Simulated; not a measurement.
# Ru4S8, a composed functional: a self-consistent calculation at fixed positions

Program: an electronic-structure code (development build), plane waves with its own PAW datasets. The cell is a known structure type with other elements put in, at an estimated volume. It was generated, and needn't be a real material.

## Input

Lengths are in Å, energies in eV and positions fractional. Keys for the starting density, mixing and convergence are left out.

```yaml
crystal:
  lattice:
    - [5.574356, 0.0, 0.0]
    - [0.0, 5.574356, 0.0]
    - [0.0, 0.0, 5.574356]
  atoms:
    - { symbol: Ru, position: [0.0, 0.0, 0.0] }
    - { symbol: Ru, position: [0.5, 0.0, 0.5] }
    - { symbol: Ru, position: [0.5, 0.5, 0.0] }
    - { symbol: Ru, position: [0.0, 0.5, 0.5] }
    - { symbol: S, position: [0.38, 0.38, 0.38] }
    - { symbol: S, position: [0.12, 0.62, 0.88] }
    - { symbol: S, position: [0.88, 0.12, 0.62] }
    - { symbol: S, position: [0.62, 0.88, 0.12] }
    - { symbol: S, position: [0.62, 0.62, 0.62] }
    - { symbol: S, position: [0.88, 0.38, 0.12] }
    - { symbol: S, position: [0.12, 0.88, 0.38] }
    - { symbol: S, position: [0.38, 0.12, 0.88] }
kpoints:
  mp_grid: { grid: [3, 3, 3], shift: [0.5, 0.5, 0.5] }
magnetization:
  spin_polarized: false
scf:
  occupations: { method: fermi_dirac }
  lower_state_search: "off"
hamiltonian:
  pseudopotentials: { kind: paw }
  xc: { exchange: r2scan, correlation: pbe }
total_charge: 2
basis:
  ecutwfc: 500
```

## Result

- Free energy: -30842.9496 eV per cell, -2570.2458 eV per atom (its zero depends on the PAW datasets)
- Energy extrapolated to zero smearing: -30842.7725 eV per cell
- Valence electrons: 110
- k-points at the start of the run: 4
- Spin: not polarised

Electrons near each atom are the smooth valence density's integral over a sphere (radii in Å: Ru 1.40, S 1.32). The spheres may overlap, only waves up to 11 Å⁻¹ are summed, and the values aren't ionic charges.

| Atom | Electrons |
|---|---|
| Ru 1 | 15.52 |
| Ru 2 | 15.52 |
| Ru 3 | 15.52 |
| Ru 4 | 15.52 |
| S 5 | 5.55 |
| S 6 | 5.55 |
| S 7 | 5.55 |
| S 8 | 5.55 |
| S 9 | 5.55 |
| S 10 | 5.55 |
| S 11 | 5.55 |
| S 12 | 5.55 |

Long-wave Fourier components of the smooth valence density, as its integral over the cell times exp(-iG·r), in electrons:

| h k l | d, Å | Re | Im |
|---|---|---|---|
| 1 1 1 | 3.218 | 32.2 | 0.00 |
| 1 1 -1 | 3.218 | 32.2 | 0.00 |
| 1 -1 1 | 3.218 | 32.2 | 0.00 |
| 1 -1 -1 | 3.218 | 32.2 | 0.00 |
| 0 0 2 | 2.787 | 37.0 | 0.00 |
| 0 2 0 | 2.787 | 37.0 | 0.00 |
| 2 0 0 | 2.787 | 37.0 | 0.00 |
| 0 2 1 | 2.493 | 9.36 | 0.00 |
| 0 2 -1 | 2.493 | -9.36 | 0.00 |
| 1 0 2 | 2.493 | 9.36 | 0.00 |
| 1 0 -2 | 2.493 | -9.36 | 0.00 |
| 2 1 0 | 2.493 | 9.36 | 0.00 |
| 2 -1 0 | 2.493 | -9.36 | 0.00 |
| 1 1 2 | 2.276 | -5.30 | 0.00 |

This state isn't known to be the ground state.
